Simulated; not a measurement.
# Re4Si4, LDA: a self-consistent calculation at fixed positions

Program: an electronic-structure code (development build), plane waves with its own PAW datasets. The cell is strained, with displaced atoms. It was generated, and needn't be a real material.

## Input

Lengths are in Å, energies in eV and positions fractional. Keys for the starting density, mixing and convergence are left out.

```yaml
crystal:
  lattice:
    - [4.831651, -0.002373, -0.000119]
    - [-0.002373, 4.827135, -0.002041]
    - [-0.000119, -0.002041, 4.82696]
  atoms:
    - { symbol: Re, position: [0.136404, 0.134745, 0.163763] }
    - { symbol: Re, position: [0.373918, 0.848505, 0.619871] }
    - { symbol: Re, position: [0.643552, 0.359922, 0.866126] }
    - { symbol: Re, position: [0.870966, 0.639269, 0.377175] }
    - { symbol: Si, position: [0.845904, 0.855257, 0.837821] }
    - { symbol: Si, position: [0.670473, 0.173954, 0.353539] }
    - { symbol: Si, position: [0.355653, 0.657329, 0.155973] }
    - { symbol: Si, position: [0.173594, 0.33854, 0.667248] }
kpoints:
  mp_grid: { grid: [4, 4, 4], shift: [0.5, 0.5, 0.5] }
magnetization:
  spin_polarized: false
scf:
  occupations: { method: gaussian, width: 0.0786 }
  lower_state_search: "off"
hamiltonian:
  pseudopotentials: { kind: paw }
  xc: lda
basis:
  ecutwfc: 420
```

## Result

- Free energy: -44867.3054 eV per cell, -5608.4132 eV per atom (its zero depends on the PAW datasets)
- Energy extrapolated to zero smearing: -44867.2948 eV per cell
- Valence electrons: 76
- k-points at the start of the run: 32
- Spin: not polarised

Electrons near each atom are the smooth valence density's integral over a sphere (radii in Å: Re 1.40, Si 1.40). The spheres may overlap, only waves up to 11 Å⁻¹ are summed, and the values aren't ionic charges.

| Atom | Electrons |
|---|---|
| Re 1 | 13.91 |
| Re 2 | 13.95 |
| Re 3 | 13.94 |
| Re 4 | 13.94 |
| Si 5 | 3.86 |
| Si 6 | 3.99 |
| Si 7 | 3.91 |
| Si 8 | 3.88 |

Long-wave Fourier components of the smooth valence density, as the integral over the cell of the density times exp(-iG·r), in electrons:

| h k l | d, Å | Re | Im |
|---|---|---|---|
| 1 0 0 | 4.832 | 0.08 | 0.56 |
| 0 1 0 | 4.827 | -0.43 | 0.44 |
| 0 0 1 | 4.827 | -3.17 | -1.25 |
| 1 -1 0 | 3.417 | -0.49 | -14.3 |
| 1 0 -1 | 3.415 | 1.58 | 17.1 |
| 1 0 1 | 3.415 | -2.62 | -14.9 |
| 0 1 -1 | 3.415 | 0.32 | -14.8 |
| 1 1 0 | 3.413 | 0.80 | -15.5 |
| 0 1 1 | 3.412 | -1.21 | -18.1 |
| 1 -1 1 | 2.789 | 7.73 | -11.7 |
| 1 -1 -1 | 2.788 | 8.96 | 11.0 |
| 1 1 -1 | 2.788 | 10.7 | -9.50 |
| 1 1 1 | 2.786 | 8.36 | 11.6 |
| 2 0 0 | 2.416 | -3.43 | 0.37 |

This state isn't known to be the ground state.
